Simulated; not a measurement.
# Nb2Au2S2, PBE: a self-consistent calculation at fixed positions

Program: an electronic-structure code (development build), plane waves with its own PAW datasets. The cell is a known structure type with other elements put in, at an estimated volume. It was generated, and needn't be a real material.

## Input

Lengths are in Å, energies in eV and positions fractional. Keys for the starting density, mixing and convergence are left out.

```yaml
crystal:
  lattice:
    - [2.859288, 3.560503, 0.0]
    - [2.859288, -3.560503, 0.0]
    - [0.0, 0.0, -5.914518]
  atoms:
    - { symbol: Nb, position: [0.373, 0.627, 0.75] }
    - { symbol: Nb, position: [0.627, 0.373, 0.25] }
    - { symbol: Au, position: [0.0, 0.0, 0.0] }
    - { symbol: Au, position: [0.0, 0.0, 0.5] }
    - { symbol: S, position: [0.792, 0.208, 0.75] }
    - { symbol: S, position: [0.208, 0.792, 0.25] }
kpoints:
  mp_grid: { grid: [4, 4, 3], shift: [0.5, 0.5, 0.5] }
magnetization:
  spin_polarized: false
scf:
  occupations: { method: fermi_dirac }
  lower_state_search: "off"
hamiltonian:
  pseudopotentials: { kind: paw }
  xc: pbe
basis:
  ecutwfc: 420
```

## Result

- Free energy: -37202.0239 eV per cell, -6200.3373 eV per atom (its zero depends on the PAW datasets)
- Energy extrapolated to zero smearing: -37201.9220 eV per cell
- Valence electrons: 76
- k-points at the start of the run: 12
- Spin: not polarised

Electrons near each atom are the smooth valence density's integral over a sphere (radii in Å: Nb 1.40, Au 1.40, S 1.32). The spheres may overlap, only waves up to 11 Å⁻¹ are summed, and the values aren't ionic charges.

| Atom | Electrons |
|---|---|
| Nb 1 | 10.93 |
| Nb 2 | 10.93 |
| Au 3 | 18.45 |
| Au 4 | 18.45 |
| S 5 | 6.03 |
| S 6 | 6.03 |

Long-wave Fourier components of the smooth valence density, as its integral over the cell times exp(-iG·r), in electrons:

| h k l | d, Å | Re | Im |
|---|---|---|---|
| 0 1 0 | 4.459 | 19.0 | 0.00 |
| 1 0 0 | 4.459 | 19.0 | 0.00 |
| 1 -1 0 | 3.561 | 20.6 | 0.00 |
| 0 1 1 | 3.560 | -5.00 | 0.00 |
| 0 1 -1 | 3.560 | 5.00 | 0.00 |
| 1 0 1 | 3.560 | 5.00 | 0.00 |
| 1 0 -1 | 3.560 | -5.00 | 0.00 |
| 1 -1 1 | 3.050 | -16.1 | 0.00 |
| 1 -1 -1 | 3.050 | 16.1 | 0.00 |
| 0 0 2 | 2.957 | 4.92 | 0.00 |
| 1 1 0 | 2.859 | 39.8 | 0.00 |
| 0 1 2 | 2.465 | 25.3 | 0.00 |
| 0 1 -2 | 2.465 | 25.3 | 0.00 |
| 1 0 2 | 2.465 | 25.3 | 0.00 |

This state isn't known to be the ground state.
